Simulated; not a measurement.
# BiGe, a composed functional: a self-consistent calculation at fixed positions

Program: an electronic-structure code (development build), plane waves with its own PAW datasets. The cell is a known structure type with other elements put in, then strained and with its atoms displaced. It was generated, and needn't be a real material.

## Input

Lengths are in Å, energies in eV and positions fractional. Keys for the starting density, mixing and convergence are left out.

```yaml
crystal:
  lattice:
    - [-0.126451, 3.011904, 2.905649]
    - [2.851508, -0.18713, 2.966329]
    - [2.686914, 2.907989, -0.022536]
  atoms:
    - { symbol: Bi, position: [0.012348, 0.995297, 0.006346] }
    - { symbol: Ge, position: [0.258582, 0.241342, 0.232897] }
kpoints:
  mp_grid: { grid: [5, 5, 6], shift: [0.0, 0.0, 0.0] }
magnetization:
  spin_polarized: false
scf:
  occupations: { method: fermi_dirac }
  lower_state_search: "off"
hamiltonian:
  pseudopotentials: { kind: paw }
  xc:
    exchange: { pbe: { weight: 1.0, kappa: 0.92, mu: 0.1013 } }
    correlation: pbe
basis:
  ecutwfc: 420
```

## Result

- Free energy: -16419.6278 eV per cell, -8209.8139 eV per atom (its zero depends on the PAW datasets)
- Energy extrapolated to zero smearing: -16419.6067 eV per cell
- Valence electrons: 29
- k-points at the start of the run: 76
- Spin: not polarised

Electrons near each atom are the smooth valence density's integral over a sphere (radii in Å: Bi 1.40, Ge 1.40). The spheres may overlap, only waves up to 11 Å⁻¹ are summed, and the values aren't ionic charges.

| Atom | Electrons |
|---|---|
| Bi 1 | 13.19 |
| Ge 2 | 13.30 |

Long-wave Fourier components of the smooth valence density, as its integral over the cell times exp(-iG·r), in electrons:

| h k l | d, Å | Re | Im |
|---|---|---|---|
| 0 1 0 | 3.551 | 9.80 | -10.2 |
| 1 0 0 | 3.458 | 8.44 | -11.1 |
| 0 0 1 | 3.294 | 9.76 | -10.5 |
| 1 1 1 | 3.265 | 7.46 | 9.33 |
| 1 0 1 | 3.041 | -1.78 | -1.46 |
| 1 1 0 | 2.946 | -1.84 | -0.36 |
| 0 1 1 | 2.822 | -1.83 | -1.58 |
| 1 -1 0 | 2.179 | 12.9 | -1.39 |
| 0 1 -1 | 2.145 | 12.7 | -0.07 |
| 2 1 1 | 2.088 | 12.2 | -0.36 |
| 1 2 1 | 2.050 | 11.9 | 0.94 |
| 1 0 -1 | 2.027 | 11.7 | -1.35 |
| 1 1 2 | 1.974 | 11.2 | 1.00 |
| 1 -1 1 | 1.886 | 3.82 | -7.50 |

This state isn't known to be the ground state.
